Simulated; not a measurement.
# Ga2CaCl2, PBE: a self-consistent calculation at fixed positions

Program: an electronic-structure code (development build), plane waves with its own PAW datasets. The cell is a known structure type with other elements put in, then strained and with its atoms displaced. It was generated, and needn't be a real material.

## Input

Lengths are in Å, energies in eV and positions fractional. Keys for the starting density, mixing and convergence are left out.

```yaml
crystal:
  lattice:
    - [0.026074, 4.616766, 0.031859]
    - [4.641631, 0.026074, -0.055786]
    - [2.405672, 2.280405, -6.020914]
  atoms:
    - { symbol: Ga, position: [0.445503, 0.349338, 0.251841] }
    - { symbol: Ga, position: [0.599823, 0.623814, 0.79433] }
    - { symbol: Ca, position: [0.997747, 0.994731, 0.031907] }
    - { symbol: Cl, position: [0.694163, 0.3359, 0.531737] }
    - { symbol: Cl, position: [0.36343, 0.778511, 0.44396] }
kpoints:
  mp_grid: { grid: [4, 4, 3], shift: [0.0, 0.0, 0.5] }
magnetization:
  spin_polarized: false
scf:
  occupations: { method: fermi_dirac }
  lower_state_search: "off"
hamiltonian:
  pseudopotentials: { kind: paw }
  xc: pbe
basis:
  ecutwfc: 420
```

## Result

- Free energy: -11543.7029 eV per cell, -2308.7406 eV per atom (its zero depends on the PAW datasets)
- Energy extrapolated to zero smearing: -11543.6722 eV per cell
- Valence electrons: 50
- k-points at the start of the run: 26
- Spin: not polarised

Electrons near each atom are the smooth valence density's integral over a sphere (radii in Å: Ga 1.40, Ca 1.40, Cl 1.28). The spheres may overlap, only waves up to 11 Å⁻¹ are summed, and the values aren't ionic charges.

| Atom | Electrons |
|---|---|
| Ga 1 | 11.82 |
| Ga 2 | 11.71 |
| Ca 3 | 8.26 |
| Cl 4 | 6.26 |
| Cl 5 | 6.26 |

Long-wave Fourier components of the smooth valence density, as its integral over the cell times exp(-iG·r), in electrons:

| h k l | d, Å | Re | Im |
|---|---|---|---|
| 0 0 1 | 6.007 | -0.19 | -2.93 |
| 0 1 1 | 4.364 | -6.78 | -1.30 |
| 1 0 0 | 4.329 | -16.6 | 3.71 |
| 0 1 0 | 4.294 | -8.55 | -0.26 |
| 1 0 1 | 4.289 | -2.44 | 1.91 |
| 1 1 1 | 3.292 | 17.2 | -1.16 |
| 1 -1 0 | 3.254 | 17.0 | -5.06 |
| 0 1 2 | 3.069 | 8.01 | -2.65 |
| 1 0 -1 | 3.046 | 16.7 | -0.13 |
| 1 0 2 | 3.004 | 17.3 | -7.59 |
| 0 0 2 | 3.004 | -5.54 | 3.67 |
| 0 1 -1 | 2.996 | 16.4 | 4.25 |
| 1 1 2 | 2.895 | 12.0 | -4.69 |
| 1 -1 -1 | 2.894 | 17.6 | 0.69 |

This state isn't known to be the ground state.
